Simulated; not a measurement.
# Ni4Ce2, PBE +U: a self-consistent calculation at fixed positions

Program: an electronic-structure code (development build), plane waves with its own PAW datasets. The cell is a known structure type with other elements put in, at an estimated volume. It was generated, and needn't be a real material.

## Input

Lengths are in Å, energies in eV and positions fractional. Keys for the starting density, mixing and convergence are left out.

```yaml
crystal:
  lattice:
    - [0.0, 3.9647561, 0.0]
    - [3.9647561, 0.0, 0.0]
    - [3.9647561, 3.9647561, -9.43203564]
  atoms:
    - { symbol: Ni, position: [0.75, 0.25, 0.25], spin: 2.0 }
    - { symbol: Ni, position: [0.75, 0.25, 0.75], spin: 2.0 }
    - { symbol: Ni, position: [0.25, 0.75, 0.25], spin: 2.0 }
    - { symbol: Ni, position: [0.25, 0.75, 0.75], spin: 2.0 }
    - { symbol: Ce, position: [0.0, 0.0, 0.0], spin: 1.0 }
    - { symbol: Ce, position: [0.0, 0.0, 0.5], spin: 1.0 }
kpoints:
  mp_grid: { grid: [5, 5, 2], shift: [0.0, 0.0, 0.0] }
magnetization:
  spin_polarized: true
scf:
  occupations: { method: fermi_dirac, width: 0.0817 }
  lower_state_search: full
hamiltonian:
  pseudopotentials: { kind: paw }
  xc: pbe
  hubbard:
    projectors: all-electron-ortho-atomic
    sites:
      - { species: Ce, l: f, u_eff: 4.64 }
      - { species: Ni, l: d, u_eff: 4.96 }
basis:
  ecutwfc: 420
```

## Result

- Free energy: -36499.6222 eV per cell, -6083.2704 eV per atom (its zero depends on the PAW datasets)
- Energy extrapolated to zero smearing: -36499.5780 eV per cell
- Valence electrons: 96
- k-points at the start of the run: 26 (the crystal's symmetry wasn't imposed)
- Spin: collinear
- Total spin moment of the cell: about 0.8 μB

Electrons near each atom are the smooth valence density's integral over a sphere (radii in Å: Ni 1.38, Ce 1.40). The spheres may overlap, only waves up to 11 Å⁻¹ are summed, and the values aren't ionic charges. The spin moments are the program's own, from other spheres that don't overlap.

| Atom | Electrons | Spin moment, μB |
|---|---|---|
| Ni 1 | 17.21 | 0.97 |
| Ni 2 | 17.21 | 0.97 |
| Ni 3 | 17.21 | 0.97 |
| Ni 4 | 17.21 | 0.97 |
| Ce 5 | 9.28 | -1.17 |
| Ce 6 | 9.28 | -1.17 |

Long-wave Fourier components of the smooth valence density, as its integral over the cell times exp(-iG·r), in electrons:

| h k l | d, Å | Re | Im |
|---|---|---|---|
| 0 0 2 | 4.716 | -48.2 | 0.00 |
| 0 1 0 | 3.655 | 12.0 | 0.00 |
| 0 1 2 | 3.655 | 12.0 | 0.00 |
| 1 0 0 | 3.655 | 12.0 | 0.00 |
| 1 0 2 | 3.655 | 12.0 | 0.00 |
| 1 1 2 | 2.804 | -44.4 | 0.00 |
| 1 -1 0 | 2.804 | -44.4 | 0.00 |
| 0 1 4 | 2.463 | 6.24 | 0.00 |
| 0 1 -2 | 2.463 | 6.24 | 0.00 |
| 1 0 4 | 2.463 | 6.22 | 0.00 |
| 1 0 -2 | 2.463 | 6.22 | 0.00 |
| 1 1 0 | 2.410 | 53.9 | 0.00 |
| 1 1 4 | 2.410 | 53.9 | 0.00 |
| 1 -1 2 | 2.410 | 53.9 | 0.00 |

This state isn't known to be the ground state. An open f shell has many self-consistent states, and a run often ends in a higher one.
